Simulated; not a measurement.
# Se6Tl4Sn2, PBE with spin-orbit coupling: a self-consistent calculation at fixed positions

Program: an electronic-structure code (development build), plane waves with its own PAW datasets. The cell is a known structure type with other elements put in, then strained and with its atoms displaced. It was generated, and needn't be a real material.

## Input

Lengths are in Å, energies in eV and positions fractional. Keys for the starting density, mixing and convergence are left out.

```yaml
crystal:
  lattice:
    - [-0.034157, 3.932547, 0.013337]
    - [12.184352, -2.068893, 0.077374]
    - [0.4956, -0.030245, -7.625427]
  atoms:
    - { symbol: Se, position: [0.105662, 0.164631, 0.000864] }
    - { symbol: Se, position: [0.889753, 0.80926, 0.005032] }
    - { symbol: Tl, position: [0.539674, 0.002562, 0.738082] }
    - { symbol: Tl, position: [0.502004, 0.982678, 0.234453] }
    - { symbol: Tl, position: [0.413757, 0.692592, 0.768269] }
    - { symbol: Tl, position: [0.683209, 0.32763, 0.206502] }
    - { symbol: Sn, position: [0.125647, 0.291054, 0.708841] }
    - { symbol: Sn, position: [0.835862, 0.71543, 0.263794] }
    - { symbol: Se, position: [0.112778, 0.188447, 0.468529] }
    - { symbol: Se, position: [0.902614, 0.821834, 0.542578] }
    - { symbol: Se, position: [0.749461, 0.423734, 0.666365] }
    - { symbol: Se, position: [0.269108, 0.572906, 0.30782] }
kpoints:
  mp_grid: { grid: [5, 2, 3], shift: [0.5, 0.5, 0.5] }
magnetization:
  noncollinear: true
  spin_orbit: true
scf:
  occupations: { method: fermi_dirac }
hamiltonian:
  pseudopotentials: { kind: paw_fr }
  xc: pbe
basis:
  ecutwfc: 420
```

## Result

- Free energy: -90790.4869 eV per cell, -7565.8739 eV per atom (its zero depends on the PAW datasets)
- Energy extrapolated to zero smearing: -90790.4790 eV per cell
- Valence electrons: 176
- k-points at the start of the run: 15
- Spin: spinor wavefunctions, with every site's spin moment under 0.01 μB

Electrons near each atom are the smooth valence density's integral over a sphere (radii in Å: Se 1.40, Tl 1.40, Sn 1.40). The spheres may overlap, only waves up to 11 Å⁻¹ are summed, and the values aren't ionic charges.

| Atom | Electrons |
|---|---|
| Se 1 | 14.90 |
| Se 2 | 15.23 |
| Tl 3 | 11.13 |
| Tl 4 | 11.14 |
| Tl 5 | 11.24 |
| Tl 6 | 11.17 |
| Sn 7 | 12.47 |
| Sn 8 | 12.48 |
| Se 9 | 15.14 |
| Se 10 | 15.00 |
| Se 11 | 15.04 |
| Se 12 | 14.95 |

Long-wave Fourier components of the smooth valence density, as its integral over the cell times exp(-iG·r), in electrons:

| h k l | d, Å | Re | Im |
|---|---|---|---|
| 0 1 0 | 12.146 | 6.69 | 2.32 |
| 0 0 1 | 7.628 | -11.6 | -0.55 |
| 0 1 1 | 6.635 | 22.6 | 5.59 |
| 0 1 -1 | 6.298 | 1.00 | 1.10 |
| 0 2 0 | 6.073 | -33.6 | 3.26 |
| 0 2 1 | 4.891 | -21.6 | -6.84 |
| 0 2 -1 | 4.623 | 12.5 | -2.77 |
| 0 3 0 | 4.049 | -5.60 | -5.40 |
| 1 -1 0 | 3.892 | 22.9 | 5.28 |
| 1 0 0 | 3.871 | 21.6 | 6.47 |
| 0 0 2 | 3.814 | -18.2 | -13.5 |
| 0 1 2 | 3.701 | 17.9 | -4.42 |
| 0 3 1 | 3.665 | 19.0 | -6.52 |
| 0 1 -2 | 3.580 | 36.0 | -4.68 |

This state isn't known to be the ground state.
